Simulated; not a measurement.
# Te4Pd4I4, r2SCAN with spin-orbit coupling: a self-consistent calculation at fixed positions

Program: an electronic-structure code (development build), plane waves with its own PAW datasets. The cell is a known structure type with other elements put in, at an estimated volume. It was generated, and needn't be a real material.

## Input

Lengths are in Å, energies in eV and positions fractional. Keys for the starting density, mixing and convergence are left out.

```yaml
crystal:
  lattice:
    - [7.2357, 0.0, 0.0]
    - [0.0, 7.543611, 0.0]
    - [-2.010264, 0.0, 6.891082]
  atoms:
    - { symbol: Te, position: [0.672, 0.1301, 0.991] }
    - { symbol: Te, position: [0.328, 0.6301, 0.509] }
    - { symbol: Te, position: [0.328, 0.8699, 0.009] }
    - { symbol: Te, position: [0.672, 0.3699, 0.491] }
    - { symbol: Pd, position: [0.4654, 0.1395, 0.237] }
    - { symbol: Pd, position: [0.5346, 0.6395, 0.263] }
    - { symbol: Pd, position: [0.5346, 0.8605, 0.763] }
    - { symbol: Pd, position: [0.4654, 0.3605, 0.737] }
    - { symbol: I, position: [0.1758, 0.0857, 0.3892] }
    - { symbol: I, position: [0.8242, 0.5857, 0.1108] }
    - { symbol: I, position: [0.8242, 0.9143, 0.6108] }
    - { symbol: I, position: [0.1758, 0.4143, 0.8892] }
kpoints:
  mp_grid: { grid: [3, 3, 3], shift: [0.0, 0.5, 0.5] }
magnetization:
  noncollinear: true
  spin_orbit: true
scf:
  occupations: { method: fermi_dirac }
hamiltonian:
  pseudopotentials: { kind: paw_fr }
  xc: r2scan
basis:
  ecutwfc: 500
```

## Result

- Free energy: -85913.6461 eV per cell, -7159.4705 eV per atom (its zero depends on the PAW datasets)
- Energy extrapolated to zero smearing: -85913.4716 eV per cell
- Valence electrons: 204
- k-points at the start of the run: 10
- Spin: spinor wavefunctions, with every site's spin moment under 0.01 μB

Electrons near each atom are the smooth valence density's integral over a sphere (radii in Å: Te 1.40, Pd 1.40, I 1.40). The spheres may overlap, only waves up to 11 Å⁻¹ are summed, and the values aren't ionic charges.

| Atom | Electrons |
|---|---|
| Te 1 | 14.07 |
| Te 2 | 14.07 |
| Te 3 | 14.07 |
| Te 4 | 14.07 |
| Pd 5 | 17.32 |
| Pd 6 | 17.32 |
| Pd 7 | 17.32 |
| Pd 8 | 17.32 |
| I 9 | 15.05 |
| I 10 | 15.05 |
| I 11 | 15.05 |
| I 12 | 15.05 |

Long-wave Fourier components of the smooth valence density, as the integral over the cell of the density times exp(-iG·r), in electrons:

| h k l | d, Å | Re | Im |
|---|---|---|---|
| 1 0 0 | 6.946 | -63.6 | 0.00 |
| 1 1 0 | 5.110 | -2.45 | 0.00 |
| 1 -1 0 | 5.110 | 2.45 | 0.00 |
| 0 1 1 | 5.088 | 1.82 | 0.00 |
| 0 1 -1 | 5.088 | 1.82 | 0.00 |
| 1 1 -1 | 4.581 | 1.34 | 0.00 |
| 1 -1 -1 | 4.581 | 1.34 | 0.00 |
| 0 2 0 | 3.772 | 10.0 | 0.00 |
| 1 1 1 | 3.751 | -63.2 | 0.00 |
| 1 -1 1 | 3.751 | -63.2 | 0.00 |
| 1 0 -2 | 3.502 | -0.14 | 0.00 |
| 2 0 0 | 3.473 | -3.39 | 0.00 |
| 0 0 2 | 3.446 | -1.39 | 0.00 |
| 1 2 0 | 3.315 | 19.3 | 0.00 |

This state isn't known to be the ground state.
